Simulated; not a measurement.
# Na3SO4F, PBE: a self-consistent calculation at fixed positions

Program: an electronic-structure code (development build), plane waves with its own PAW datasets. The cell matches entry 9000296 of the Crystallography Open Database, at 1.040 times its volume per atom. It carries a charge of +1 e.

## Input

Lengths are in Å, energies in eV and positions fractional. Keys for the starting density, mixing and convergence are left out.

```yaml
crystal:
  lattice:
    - [4.909471, 0.0, 0.0]
    - [-0.154214, 4.90705, 0.0]
    - [-0.154214, -0.159137, 4.904467]
  atoms:
    - { symbol: Na, position: [0.5, 0.5, 0.0] }
    - { symbol: Na, position: [0.0, 0.5, 0.5] }
    - { symbol: Na, position: [0.5, 0.0, 0.5] }
    - { symbol: S, position: [0.496, 0.496, 0.496] }
    - { symbol: O, position: [0.315, 0.315, 0.315] }
    - { symbol: O, position: [0.671, 0.671, 0.325] }
    - { symbol: O, position: [0.325, 0.671, 0.671] }
    - { symbol: O, position: [0.671, 0.325, 0.671] }
    - { symbol: F, position: [0.0, 0.0, 0.0] }
kpoints:
  mp_grid: { grid: [4, 4, 4], shift: [0.0, 0.0, 0.0] }
magnetization:
  spin_polarized: false
scf:
  occupations: { method: fermi_dirac }
  lower_state_search: "off"
hamiltonian:
  pseudopotentials: { kind: paw }
  xc: pbe
total_charge: 1
basis:
  ecutwfc: 420
```

## Result

- Free energy: -8440.2219 eV per cell, -937.8024 eV per atom (its zero depends on the PAW datasets)
- Energy extrapolated to zero smearing: -8440.0703 eV per cell
- Valence electrons: 63
- k-points at the start of the run: 13
- Spin: not polarised

Electrons near each atom are the smooth valence density's integral over a sphere (radii in Å: Na 1.40, S 1.32, O 0.95, F 0.96). The spheres may overlap, only waves up to 11 Å⁻¹ are summed, and the values aren't ionic charges.

| Atom | Electrons |
|---|---|
| Na 1 | 9.26 |
| Na 2 | 9.26 |
| Na 3 | 9.26 |
| S 4 | 10.13 |
| O 5 | 5.94 |
| O 6 | 5.96 |
| O 7 | 5.96 |
| O 8 | 5.96 |
| F 9 | 6.37 |

Long-wave Fourier components of the smooth valence density, as the integral over the cell of the density times exp(-iG·r), in electrons:

| h k l | d, Å | Re | Im |
|---|---|---|---|
| 0 1 0 | 4.904 | -15.1 | -0.36 |
| 1 0 0 | 4.904 | -15.1 | -0.36 |
| 0 0 1 | 4.904 | -15.1 | -0.36 |
| 1 -1 0 | 3.526 | 5.88 | 0.00 |
| 0 1 -1 | 3.526 | 5.88 | 0.00 |
| 1 0 -1 | 3.526 | 5.88 | 0.00 |
| 0 1 1 | 3.413 | 5.24 | -0.15 |
| 1 1 0 | 3.413 | 5.24 | -0.15 |
| 1 0 1 | 3.413 | 5.24 | -0.15 |
| 1 1 -1 | 2.863 | 21.5 | -12.3 |
| 1 -1 1 | 2.863 | 21.5 | -12.3 |
| 1 -1 -1 | 2.863 | 21.5 | 12.3 |
| 1 1 1 | 2.744 | 20.1 | 12.3 |
| 0 2 0 | 2.452 | 15.5 | -0.44 |

This state isn't known to be the ground state.
